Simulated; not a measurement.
# Nb2Rh6, r2SCAN: a self-consistent calculation at fixed positions

Program: an electronic-structure code (development build), plane waves with its own PAW datasets. The cell is a known structure type with other elements put in, at an estimated volume. It was generated, and needn't be a real material.

## Input

Lengths are in Å, energies in eV and positions fractional. Keys for the starting density, mixing and convergence are left out.

```yaml
crystal:
  lattice:
    - [2.716473, 4.705065, 0.0]
    - [-2.716473, 4.705065, 0.0]
    - [0.0, 0.0, 4.33162]
  atoms:
    - { symbol: Nb, position: [0.3333, 0.3334, 0.25] }
    - { symbol: Nb, position: [0.6666, 0.6667, 0.75] }
    - { symbol: Rh, position: [0.833, 0.833, 0.25] }
    - { symbol: Rh, position: [0.167, 0.666, 0.75] }
    - { symbol: Rh, position: [0.334, 0.833, 0.25] }
    - { symbol: Rh, position: [0.167, 0.167, 0.75] }
    - { symbol: Rh, position: [0.833, 0.334, 0.25] }
    - { symbol: Rh, position: [0.666, 0.167, 0.75] }
kpoints:
  mp_grid: { grid: [4, 4, 4], shift: [0.0, 0.0, 0.0] }
magnetization:
  spin_polarized: false
scf:
  occupations: { method: methfessel_paxton, width: 0.267 }
  lower_state_search: "off"
hamiltonian:
  pseudopotentials: { kind: paw }
  xc: r2scan
basis:
  ecutwfc: 500
```

## Result

- Free energy: -47623.1615 eV per cell, -5952.8952 eV per atom (its zero depends on the PAW datasets)
- Energy extrapolated to zero smearing: -47623.1594 eV per cell
- Valence electrons: 128
- k-points at the start of the run: 21
- Spin: not polarised

Electrons near each atom are the smooth valence density's integral over a sphere (radii in Å: Nb 1.40, Rh 1.40). The spheres may overlap, only waves up to 11 Å⁻¹ are summed, and the values aren't ionic charges.

| Atom | Electrons |
|---|---|
| Nb 1 | 11.60 |
| Nb 2 | 11.60 |
| Rh 3 | 16.64 |
| Rh 4 | 16.64 |
| Rh 5 | 16.64 |
| Rh 6 | 16.64 |
| Rh 7 | 16.64 |
| Rh 8 | 16.64 |

Long-wave Fourier components of the smooth valence density, as the integral over the cell of the density times exp(-iG·r), in electrons:

| h k l | d, Å | Re | Im |
|---|---|---|---|
| 0 1 0 | 4.705 | 3.99 | 0.00 |
| 1 0 0 | 4.705 | 3.99 | 0.00 |
| 1 1 0 | 4.705 | 4.00 | 0.00 |
| 0 1 1 | 3.187 | 7.13 | 0.00 |
| 0 1 -1 | 3.187 | -7.13 | 0.00 |
| 1 0 1 | 3.187 | 7.13 | 0.00 |
| 1 0 -1 | 3.187 | -7.13 | 0.00 |
| 1 1 1 | 3.187 | -7.13 | 0.00 |
| 1 1 -1 | 3.187 | 7.13 | 0.00 |
| 1 -1 0 | 2.716 | -7.56 | 0.01 |
| 1 2 0 | 2.716 | -7.56 | 0.00 |
| 2 1 0 | 2.716 | -7.56 | 0.00 |
| 0 2 0 | 2.353 | -29.9 | 0.00 |
| 2 0 0 | 2.353 | -29.9 | 0.00 |

This state isn't known to be the ground state.
